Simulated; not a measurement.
# Sr2Se2, PBE: a self-consistent calculation at fixed positions

Program: an electronic-structure code (development build), plane waves with its own PAW datasets. The cell is strained, with displaced atoms. It was generated, and needn't be a real material.

## Input

Lengths are in Å, energies in eV and positions fractional. Keys for the starting density, mixing and convergence are left out.

```yaml
crystal:
  lattice:
    - [-3.189963, 0.001838, 3.186749]
    - [3.187124, 0.000709, 3.18391]
    - [-0.001129, 6.377386, 0.002548]
  atoms:
    - { symbol: Sr, position: [0.00113, 0.02107, 0.99146] }
    - { symbol: Sr, position: [0.519339, 0.476344, 0.477898] }
    - { symbol: Se, position: [0.002767, 0.961889, 0.504983] }
    - { symbol: Se, position: [0.477165, 0.527176, 0.99167] }
kpoints:
  mp_grid: { grid: [4, 4, 3], shift: [0.5, 0.5, 0.0] }
magnetization:
  spin_polarized: false
scf:
  occupations: { method: fermi_dirac }
  lower_state_search: "off"
hamiltonian:
  pseudopotentials: { kind: paw }
  xc: pbe
basis:
  ecutwfc: 420
```

## Result

- Free energy: -18034.7692 eV per cell, -4508.6923 eV per atom (its zero depends on the PAW datasets)
- Energy extrapolated to zero smearing: -18034.7692 eV per cell
- Valence electrons: 52
- k-points at the start of the run: 24
- Spin: not polarised

Electrons near each atom are the smooth valence density's integral over a sphere (radii in Å: Sr 1.40, Se 1.40). The spheres may overlap, only waves up to 11 Å⁻¹ are summed, and the values aren't ionic charges.

| Atom | Electrons |
|---|---|
| Sr 1 | 8.00 |
| Sr 2 | 7.99 |
| Se 3 | 15.05 |
| Se 4 | 15.05 |

Long-wave Fourier components of the smooth valence density, as the integral over the cell of the density times exp(-iG·r), in electrons:

| h k l | d, Å | Re | Im |
|---|---|---|---|
| 0 0 1 | 6.377 | 0.05 | 0.56 |
| 1 0 0 | 4.509 | 0.19 | -1.41 |
| 0 1 0 | 4.505 | -0.17 | 3.64 |
| 1 0 1 | 3.683 | -13.1 | -1.44 |
| 1 0 -1 | 3.680 | -13.5 | -3.13 |
| 0 1 1 | 3.680 | -13.2 | 0.08 |
| 0 1 -1 | 3.679 | -12.7 | -1.58 |
| 0 0 2 | 3.189 | 32.4 | 2.35 |
| 1 -1 0 | 3.188 | 31.6 | -0.07 |
| 1 1 0 | 3.185 | 32.3 | 1.66 |
| 1 -1 1 | 2.852 | -0.30 | 8.10 |
| 1 -1 -1 | 2.852 | 0.26 | 7.14 |
| 1 1 1 | 2.851 | 0.24 | -2.84 |
| 1 1 -1 | 2.849 | 0.25 | -3.81 |

This state isn't known to be the ground state.
